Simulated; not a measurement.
# B4Ag2, r2SCAN: a self-consistent calculation at fixed positions

Program: an electronic-structure code (development build), plane waves with its own PAW datasets. The cell is strained, with displaced atoms. It was generated, and needn't be a real material.

## Input

Lengths are in Å, energies in eV and positions fractional. Keys for the starting density, mixing and convergence are left out.

```yaml
crystal:
  lattice:
    - [3.029602, 0.009334, -3.276077]
    - [-1.511423, 2.614954, -0.004356]
    - [3.03521, 0.001706, 3.28127]
  atoms:
    - { symbol: B, position: [0.411216, 0.659485, 0.919375] }
    - { symbol: B, position: [0.918515, 0.669567, 0.41383] }
    - { symbol: B, position: [0.080089, 0.327347, 0.589993] }
    - { symbol: B, position: [0.582091, 0.322004, 0.076874] }
    - { symbol: Ag, position: [0.995847, 0.989993, 0.99382] }
    - { symbol: Ag, position: [0.500632, 0.998549, 0.49808] }
kpoints:
  mp_grid: { grid: [5, 7, 5], shift: [0.5, 0.0, 0.5] }
magnetization:
  spin_polarized: false
scf:
  occupations: { method: fermi_dirac }
  lower_state_search: "off"
hamiltonian:
  pseudopotentials: { kind: paw }
  xc: r2scan
basis:
  ecutwfc: 500
```

## Result

- Free energy: -15828.8291 eV per cell, -2638.1382 eV per atom (its zero depends on the PAW datasets)
- Energy extrapolated to zero smearing: -15828.7926 eV per cell
- Valence electrons: 50
- k-points at the start of the run: 88
- Spin: not polarised

Electrons near each atom are the smooth valence density's integral over a sphere (radii in Å: B 1.15, Ag 1.40). The spheres may overlap, only waves up to 11 Å⁻¹ are summed, and the values aren't ionic charges.

| Atom | Electrons |
|---|---|
| B 1 | 3.43 |
| B 2 | 3.38 |
| B 3 | 3.41 |
| B 4 | 3.40 |
| Ag 5 | 18.59 |
| Ag 6 | 18.56 |

Long-wave Fourier components of the smooth valence density, as its integral over the cell times exp(-iG·r), in electrons:

| h k l | d, Å | Re | Im |
|---|---|---|---|
| 0 0 1 | 4.102 | 0.11 | 0.49 |
| 1 0 0 | 4.101 | 0.05 | 0.39 |
| 1 0 -1 | 3.279 | 20.1 | -0.47 |
| 0 1 -1 | 2.746 | -0.19 | 0.32 |
| 1 -1 0 | 2.740 | -0.03 | -0.27 |
| 1 0 1 | 2.628 | 20.4 | 0.80 |
| 1 -1 1 | 2.620 | 20.3 | 0.06 |
| 0 1 0 | 2.618 | 20.5 | 0.74 |
| 0 0 2 | 2.051 | 18.5 | 0.89 |
| 2 0 0 | 2.050 | 18.5 | 0.41 |
| 0 1 -2 | 2.049 | 18.6 | -0.22 |
| 1 1 -1 | 2.048 | 18.4 | 0.43 |
| 2 -1 0 | 2.044 | 18.5 | -0.25 |
| 1 -1 -1 | 2.043 | 18.4 | -0.89 |

This state isn't known to be the ground state.
